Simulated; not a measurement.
# Tb2Ir4B4, r2SCAN: a self-consistent calculation at fixed positions

Program: an electronic-structure code (development build), plane waves with its own PAW datasets. The cell is a known structure type with other elements put in, at an estimated volume. It was generated, and needn't be a real material.

## Input

Lengths are in Å, energies in eV and positions fractional. Keys for the starting density, mixing and convergence are left out.

```yaml
crystal:
  lattice:
    - [4.291815, 2.683343, 0.0]
    - [4.291815, -2.683343, 0.0]
    - [-0.058936, -2.683343, -5.637661]
  atoms:
    - { symbol: Tb, position: [0.838, 0.912, 0.75] }
    - { symbol: Tb, position: [0.162, 0.088, 0.25] }
    - { symbol: Ir, position: [0.544, 0.513, 0.801] }
    - { symbol: Ir, position: [0.186, 0.257, 0.699] }
    - { symbol: Ir, position: [0.456, 0.487, 0.199] }
    - { symbol: Ir, position: [0.814, 0.743, 0.301] }
    - { symbol: B, position: [0.475, 0.845, 0.978] }
    - { symbol: B, position: [0.677, 0.503, 0.522] }
    - { symbol: B, position: [0.525, 0.155, 0.022] }
    - { symbol: B, position: [0.323, 0.497, 0.478] }
kpoints:
  mp_grid: { grid: [4, 4, 3], shift: [0.0, 0.5, 0.0] }
magnetization:
  spin_polarized: false
scf:
  occupations: { method: fermi_dirac }
  lower_state_search: standard
hamiltonian:
  pseudopotentials: { kind: paw }
  xc: r2scan
basis:
  ecutwfc: 500
```

## Result

- Free energy: -68329.4471 eV per cell, -6832.9447 eV per atom (its zero depends on the PAW datasets)
- Energy extrapolated to zero smearing: -68329.3677 eV per cell
- Valence electrons: 118
- k-points at the start of the run: 24
- Spin: not polarised

Electrons near each atom are the smooth valence density's integral over a sphere (radii in Å: Tb 1.40, Ir 1.40, B 1.15). The spheres may overlap, only waves up to 11 Å⁻¹ are summed, and the values aren't ionic charges.

| Atom | Electrons |
|---|---|
| Tb 1 | 16.96 |
| Tb 2 | 16.96 |
| Ir 3 | 16.66 |
| Ir 4 | 16.66 |
| Ir 5 | 16.66 |
| Ir 6 | 16.66 |
| B 7 | 3.63 |
| B 8 | 3.63 |
| B 9 | 3.63 |
| B 10 | 3.63 |

Long-wave Fourier components of the smooth valence density, as its integral over the cell times exp(-iG·r), in electrons:

| h k l | d, Å | Re | Im |
|---|---|---|---|
| 0 1 0 | 4.228 | -4.07 | 0.00 |
| 1 0 -1 | 4.228 | -4.07 | 0.00 |
| 0 1 1 | 4.212 | 5.43 | 0.00 |
| 1 0 0 | 4.212 | -5.43 | 0.00 |
| 1 1 -1 | 3.432 | 20.1 | 0.00 |
| 1 1 1 | 3.398 | 0.76 | 0.00 |
| 0 1 -1 | 2.906 | -6.48 | 0.00 |
| 1 0 -2 | 2.906 | 6.48 | 0.00 |
| 0 1 2 | 2.890 | -17.2 | 0.00 |
| 1 0 1 | 2.890 | -17.2 | 0.00 |
| 0 0 2 | 2.819 | -47.4 | 0.00 |
| 1 -1 -1 | 2.683 | 11.0 | 0.00 |
| 1 2 0 | 2.469 | -29.4 | 0.00 |
| 2 1 -1 | 2.469 | 29.4 | 0.00 |

This state isn't known to be the ground state.
